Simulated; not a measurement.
# Sc2Au4, HSE06: a self-consistent calculation at fixed positions

Program: an electronic-structure code (development build), plane waves with its own PAW datasets. The cell is a known structure type with other elements put in, at an estimated volume. It was generated, and needn't be a real material.

## Input

Lengths are in Å, energies in eV and positions fractional. Keys for the starting density, mixing and convergence are left out.

```yaml
crystal:
  lattice:
    - [-2.199252, 3.504297, 3.852902]
    - [4.398504, 0.0, 0.0]
    - [2.199252, 3.504297, -3.852902]
  atoms:
    - { symbol: Sc, position: [0.8, 0.55, 0.7] }
    - { symbol: Sc, position: [0.2, 0.45, 0.3] }
    - { symbol: Au, position: [0.22, 0.16, 0.9] }
    - { symbol: Au, position: [0.6, 0.16, 0.28] }
    - { symbol: Au, position: [0.78, 0.84, 0.1] }
    - { symbol: Au, position: [0.4, 0.84, 0.72] }
kpoints:
  mp_grid: { grid: [2, 3, 2], shift: [0, 0, 0] }
magnetization:
  spin_polarized: false
scf:
  occupations: { method: gaussian, width: 0.0321 }
hamiltonian:
  pseudopotentials: { kind: paw }
  xc: hse06
basis:
  ecutwfc: 420
```

## Result

The hybrid ran on the mesh above. Its free energy and density were then corrected to a 4×5×4 mesh, by adding the change that a PBE run showed between the two meshes.

- Free energy: -56883.6828 eV per cell, -9480.6138 eV per atom (its zero depends on the PAW datasets)
- Valence electrons: 98
- k-points at the start of the run: 6
- Spin: not polarised

Electrons near each atom are the smooth valence density's integral over a sphere (radii in Å: Sc 1.40, Au 1.40). The spheres may overlap, only waves up to 11 Å⁻¹ are summed, and the values aren't ionic charges.

| Atom | Electrons |
|---|---|
| Sc 1 | 9.21 |
| Sc 2 | 9.21 |
| Au 3 | 18.10 |
| Au 4 | 18.10 |
| Au 5 | 18.10 |
| Au 6 | 18.10 |

Long-wave Fourier components of the smooth valence density, as the integral over the cell of the density times exp(-iG·r), in electrons:

| h k l | d, Å | Re | Im |
|---|---|---|---|
| 0 0 1 | 5.185 | 14.5 | 0.00 |
| 1 0 0 | 5.185 | -14.5 | 0.00 |
| 1 0 -1 | 3.853 | -11.9 | 0.00 |
| 1 -1 -1 | 3.820 | 15.9 | 0.00 |
| 0 1 0 | 3.820 | 16.0 | 0.00 |
| 1 0 1 | 3.504 | 24.7 | 0.00 |
| 0 1 -1 | 2.678 | 20.5 | 0.00 |
| 1 1 0 | 2.678 | -20.5 | 0.00 |
| 1 -1 -2 | 2.678 | 20.4 | 0.00 |
| 2 -1 -1 | 2.678 | -20.4 | 0.00 |
| 0 0 2 | 2.592 | -21.3 | 0.00 |
| 2 0 0 | 2.592 | -21.3 | 0.00 |
| 0 1 2 | 2.582 | 26.0 | 0.00 |
| 2 -1 0 | 2.582 | 26.0 | 0.00 |

This state isn't known to be the ground state.
